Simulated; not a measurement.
# Li4Si2Ba2, PBE: a self-consistent calculation at fixed positions

Program: an electronic-structure code (development build), plane waves with its own PAW datasets. The cell matches entry 7221325 of the Crystallography Open Database, at 0.991 times its volume per atom.

## Input

Lengths are in Å, energies in eV and positions fractional. Keys for the starting density, mixing and convergence are left out.

```yaml
crystal:
  lattice:
    - [4.726145, 0.0, 0.0]
    - [0.0, 6.730269, 0.0]
    - [0.0, 0.0, 6.231731]
  atoms:
    - { symbol: Li, position: [0.0, 0.25, 0.598] }
    - { symbol: Li, position: [0.0, 0.75, 0.598] }
    - { symbol: Li, position: [0.5, 0.25, 0.402] }
    - { symbol: Li, position: [0.5, 0.75, 0.402] }
    - { symbol: Si, position: [0.0, 0.5, 0.302] }
    - { symbol: Si, position: [0.5, 0.0, 0.698] }
    - { symbol: Ba, position: [0.0, 0.0, 0.098] }
    - { symbol: Ba, position: [0.5, 0.5, 0.902] }
kpoints:
  mp_grid: { grid: [4, 3, 3], shift: [0.5, 0.0, 0.0] }
magnetization:
  spin_polarized: false
scf:
  occupations: { method: fermi_dirac }
  lower_state_search: "off"
hamiltonian:
  pseudopotentials: { kind: paw }
  xc: pbe
basis:
  ecutwfc: 420
```

## Result

- Free energy: -13991.3136 eV per cell, -1748.9142 eV per atom (its zero depends on the PAW datasets)
- Energy extrapolated to zero smearing: -13991.2871 eV per cell
- Valence electrons: 40
- k-points at the start of the run: 8
- Spin: not polarised

Electrons near each atom are the smooth valence density's integral over a sphere (radii in Å: Li 1.40, Si 1.40, Ba 1.40). The spheres may overlap, only waves up to 11 Å⁻¹ are summed, and the values aren't ionic charges.

| Atom | Electrons |
|---|---|
| Li 1 | 2.70 |
| Li 2 | 2.70 |
| Li 3 | 2.70 |
| Li 4 | 2.70 |
| Si 5 | 3.08 |
| Si 6 | 3.08 |
| Ba 7 | 7.37 |
| Ba 8 | 7.37 |

Long-wave Fourier components of the smooth valence density, as the integral over the cell of the density times exp(-iG·r), in electrons:

| h k l | d, Å | Re | Im |
|---|---|---|---|
| 0 0 1 | 6.232 | 1.66 | 0.00 |
| 0 1 1 | 4.573 | 0.00 | -2.03 |
| 0 1 -1 | 4.573 | 0.00 | 2.03 |
| 1 1 0 | 3.868 | 5.99 | 0.00 |
| 1 -1 0 | 3.868 | 5.99 | 0.00 |
| 1 0 1 | 3.766 | 0.00 | -4.46 |
| 1 0 -1 | 3.766 | 0.00 | 4.46 |
| 0 2 0 | 3.365 | 3.41 | 0.00 |
| 1 1 1 | 3.286 | 7.39 | 0.00 |
| 1 1 -1 | 3.286 | 7.39 | 0.00 |
| 1 -1 1 | 3.286 | 7.39 | 0.00 |
| 1 -1 -1 | 3.286 | 7.39 | 0.00 |
| 0 0 2 | 3.116 | 3.17 | 0.00 |
| 0 2 1 | 2.961 | 10.9 | 0.00 |

This state isn't known to be the ground state.
